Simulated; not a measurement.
# Ir2Ti4O8, PBE +U: a self-consistent calculation at fixed positions

Program: an electronic-structure code (development build), plane waves with its own PAW datasets. The cell is a known structure type with other elements put in, at an estimated volume. It was generated, and needn't be a real material.

## Input

Lengths are in Å, energies in eV and positions fractional. Keys for the starting density, mixing and convergence are left out.

```yaml
crystal:
  lattice:
    - [0.0, 5.61023636, 0.0]
    - [4.87614081, -2.80511818, 0.0]
    - [0.0, 0.0, -4.39484722]
  atoms:
    - { symbol: Ir, position: [0.3309, 0.6618, 0.1462], spin: 1.0 }
    - { symbol: Ir, position: [0.6691, 0.3382, 0.8538], spin: 1.0 }
    - { symbol: Ti, position: [0.0, 0.0, 0.5], spin: 1.0 }
    - { symbol: Ti, position: [0.5, 0.0, 0.5], spin: -1.0 }
    - { symbol: Ti, position: [0.5, 0.5, 0.5], spin: -1.0 }
    - { symbol: Ti, position: [0.0, 0.5, 0.5], spin: -1.0 }
    - { symbol: O, position: [0.8292, 0.6584, 0.7781] }
    - { symbol: O, position: [0.1708, 0.3416, 0.2219] }
    - { symbol: O, position: [0.3337, 0.6674, 0.7837] }
    - { symbol: O, position: [0.6663, 0.3326, 0.2163] }
    - { symbol: O, position: [0.347, 0.1728, 0.7804] }
    - { symbol: O, position: [0.1742, 0.8272, 0.2196] }
    - { symbol: O, position: [0.653, 0.8272, 0.2196] }
    - { symbol: O, position: [0.8258, 0.1728, 0.7804] }
kpoints:
  mp_grid: { grid: [4, 4, 4], shift: [0.0, 0.5, 0.5] }
magnetization:
  spin_polarized: true
scf:
  occupations: { method: fermi_dirac }
hamiltonian:
  pseudopotentials: { kind: paw }
  xc: pbe
  hubbard:
    projectors: all-electron-ortho-atomic
    sites:
      - { species: Ir, l: d, u_eff: 0.54 }
      - { species: Ti, l: d, u_eff: 4.38 }
basis:
  ecutwfc: 420
```

## Result

- Free energy: -38360.2782 eV per cell, -2740.0199 eV per atom (its zero depends on the PAW datasets)
- Energy extrapolated to zero smearing: -38360.2135 eV per cell
- Valence electrons: 130
- k-points at the start of the run: 20
- Spin: collinear
- Total spin moment of the cell: about -0.2 μB

Electrons near each atom are the smooth valence density's integral over a sphere (radii in Å: Ir 1.40, Ti 1.40, O 0.95). The spheres may overlap, only waves up to 11 Å⁻¹ are summed, and the values aren't ionic charges. The spin moments are the program's own, from other spheres that don't overlap.

| Atom | Electrons | Spin moment, μB |
|---|---|---|
| Ir 1 | 21.02 | 0.07 |
| Ir 2 | 21.02 | 0.07 |
| Ti 3 | 11.60 | 1.13 |
| Ti 4 | 12.78 | -0.56 |
| Ti 5 | 12.83 | -0.50 |
| Ti 6 | 12.83 | -0.50 |
| O 7 | 6.27 | 0.00 |
| O 8 | 6.27 | 0.00 |
| O 9 | 6.31 | 0.03 |
| O 10 | 6.31 | 0.03 |
| O 11 | 6.26 | 0.01 |
| O 12 | 6.26 | 0.01 |
| O 13 | 6.26 | 0.01 |
| O 14 | 6.26 | 0.01 |

Long-wave Fourier components of the smooth valence density, as its integral over the cell times exp(-iG·r), in electrons:

| h k l | d, Å | Re | Im |
|---|---|---|---|
| 0 1 0 | 4.876 | -15.4 | 0.00 |
| 1 0 0 | 4.863 | -14.6 | 0.00 |
| 1 -1 0 | 4.863 | -14.6 | 0.00 |
| 0 0 1 | 4.395 | -13.7 | 0.00 |
| 0 1 1 | 3.265 | 8.30 | 0.00 |
| 0 1 -1 | 3.265 | -21.7 | 0.00 |
| 1 0 1 | 3.261 | -22.0 | 0.00 |
| 1 0 -1 | 3.261 | 9.25 | 0.00 |
| 1 -1 1 | 3.261 | 9.25 | 0.00 |
| 1 -1 -1 | 3.261 | -22.0 | 0.00 |
| 1 1 0 | 2.813 | 18.7 | 0.00 |
| 1 -2 0 | 2.813 | 18.7 | 0.00 |
| 2 -1 0 | 2.805 | 18.6 | 0.00 |
| 0 2 0 | 2.438 | 1.89 | 0.00 |

This state isn't known to be the ground state.
